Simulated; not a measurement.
# Lu2N6C3, PBE: a self-consistent calculation at fixed positions

Program: an electronic-structure code (development build), plane waves with its own PAW datasets. The cell is strained, with displaced atoms. It was generated, and needn't be a real material.

## Input

Lengths are in Å, energies in eV and positions fractional. Keys for the starting density, mixing and convergence are left out.

```yaml
crystal:
  lattice:
    - [3.112632, 1.786867, 4.970298]
    - [-3.098631, 1.840201, 4.941588]
    - [0.053189, -3.615927, 4.951824]
  atoms:
    - { symbol: Lu, position: [0.179615, 0.167708, 0.164426] }
    - { symbol: Lu, position: [0.831184, 0.83051, 0.832612] }
    - { symbol: "N", position: [0.822936, 0.412327, 0.007539] }
    - { symbol: "N", position: [0.010021, 0.819239, 0.404405] }
    - { symbol: "N", position: [0.401816, 0.014044, 0.818171] }
    - { symbol: "N", position: [0.986012, 0.591794, 0.171992] }
    - { symbol: "N", position: [0.590796, 0.184434, 0.991303] }
    - { symbol: "N", position: [0.181496, 0.983963, 0.590345] }
    - { symbol: C, position: [0.289267, 0.998367, 0.713429] }
    - { symbol: C, position: [0.709305, 0.30041, 0.993856] }
    - { symbol: C, position: [0.99062, 0.710858, 0.293011] }
kpoints:
  mp_grid: { grid: [4, 4, 4], shift: [0.5, 0.0, 0.5] }
magnetization:
  spin_polarized: false
scf:
  occupations: { method: fermi_dirac }
  lower_state_search: "off"
hamiltonian:
  pseudopotentials: { kind: paw }
  xc: pbe
basis:
  ecutwfc: 420
```

## Result

- Free energy: -32529.2163 eV per cell, -2957.2015 eV per atom (its zero depends on the PAW datasets)
- Energy extrapolated to zero smearing: -32529.2163 eV per cell
- Valence electrons: 92
- k-points at the start of the run: 32
- Spin: not polarised

Electrons near each atom are the smooth valence density's integral over a sphere (radii in Å: Lu 1.40, N 1.02, C 1.06). The spheres may overlap, only waves up to 11 Å⁻¹ are summed, and the values aren't ionic charges.

| Atom | Electrons |
|---|---|
| Lu 1 | 23.04 |
| Lu 2 | 23.04 |
| N 3 | 5.36 |
| N 4 | 5.37 |
| N 5 | 5.44 |
| N 6 | 5.31 |
| N 7 | 5.37 |
| N 8 | 5.30 |
| C 9 | 5.16 |
| C 10 | 5.12 |
| C 11 | 5.07 |

Long-wave Fourier components of the smooth valence density, as its integral over the cell times exp(-iG·r), in electrons:

| h k l | d, Å | Re | Im |
|---|---|---|---|
| 0 0 1 | 5.097 | 28.5 | 0.38 |
| 0 1 0 | 5.089 | 27.2 | 0.32 |
| 1 0 0 | 5.049 | 26.4 | -0.60 |
| 1 1 1 | 4.954 | -31.2 | 0.89 |
| 1 0 1 | 4.400 | -22.0 | 0.56 |
| 1 1 0 | 4.387 | -23.2 | 0.30 |
| 0 1 1 | 4.325 | -21.6 | -0.53 |
| 0 1 -1 | 3.151 | 22.5 | -20.2 |
| 1 -1 0 | 3.105 | 23.2 | -22.1 |
| 1 0 -1 | 3.104 | 22.9 | 18.4 |
| 2 1 1 | 3.065 | -11.3 | 0.78 |
| 1 1 2 | 3.064 | -12.4 | 0.49 |
| 1 2 1 | 3.057 | -11.9 | 0.11 |
| 1 -1 1 | 2.675 | 4.64 | -1.15 |

This state isn't known to be the ground state.
